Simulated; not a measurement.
# Ce2N2, r2SCAN +U: a self-consistent calculation at fixed positions

Program: an electronic-structure code (development build), plane waves with its own PAW datasets. The cell matches entry 9008612 of the Crystallography Open Database, at 0.989 times its volume per atom.

## Input

Lengths are in Å, energies in eV and positions fractional. Keys for the starting density, mixing and convergence are left out.

```yaml
crystal:
  lattice:
    - [0.0, 2.49601231, 2.49601231]
    - [2.49601231, 0.0, 2.49601231]
    - [4.99202462, 4.99202462, 0.0]
  atoms:
    - { symbol: Ce, position: [0.0, 0.0, 0.0] }
    - { symbol: Ce, position: [0.0, 0.0, 0.5] }
    - { symbol: "N", position: [0.5, 0.5, 0.25] }
    - { symbol: "N", position: [0.5, 0.5, 0.75] }
kpoints:
  mp_grid: { grid: [6, 6, 3], shift: [0.0, 0.0, 0.0] }
magnetization:
  spin_polarized: true
scf:
  occupations: { method: fermi_dirac, width: 0.0237 }
hamiltonian:
  pseudopotentials: { kind: paw }
  xc: r2scan
  hubbard: { projectors: atomic, sites: [{ species: Ce, l: f, u_eff: 4.12 }] }
basis:
  ecutwfc: 500
```

## Result

- Free energy: -13953.2892 eV per cell, -3488.3223 eV per atom (its zero depends on the PAW datasets)
- Energy extrapolated to zero smearing: -13953.2892 eV per cell
- Valence electrons: 34
- k-points at the start of the run: 56 (the crystal's symmetry wasn't imposed)
- Spin: collinear
- Total spin moment of the cell: about 0.0 μB

Electrons near each atom are the smooth valence density's integral over a sphere (radii in Å: Ce 1.40, N 1.02). The spheres may overlap, only waves up to 11 Å⁻¹ are summed, and the values aren't ionic charges. The spin moments are the program's own, from other spheres that don't overlap.

| Atom | Electrons | Spin moment, μB |
|---|---|---|
| Ce 1 | 9.51 | 0.90 |
| Ce 2 | 9.51 | -0.90 |
| N 3 | 4.92 | 0.00 |
| N 4 | 4.92 | 0.00 |

Long-wave Fourier components of the smooth valence density, as its integral over the cell times exp(-iG·r), in electrons:

| h k l | d, Å | Re | Im |
|---|---|---|---|
| 0 0 2 | 2.882 | 1.76 | 0.00 |
| 0 1 0 | 2.882 | 1.77 | 0.00 |
| 1 0 0 | 2.882 | 1.77 | 0.00 |
| 1 1 2 | 2.882 | 1.77 | 0.00 |
| 0 1 2 | 2.496 | 12.4 | 0.00 |
| 1 0 2 | 2.496 | 12.4 | 0.00 |
| 1 1 0 | 2.496 | 12.4 | 0.00 |
| 0 1 -2 | 1.765 | 4.51 | 0.00 |
| 1 0 -2 | 1.765 | 4.51 | 0.00 |
| 1 1 4 | 1.765 | 4.51 | 0.00 |
| 1 -1 0 | 1.765 | 4.52 | 0.00 |
| 1 2 2 | 1.765 | 4.52 | 0.00 |
| 2 1 2 | 1.765 | 4.52 | 0.00 |
| 0 1 4 | 1.505 | -2.31 | 0.00 |

This state isn't known to be the ground state. An open f shell has many self-consistent states, and a run often ends in a higher one.
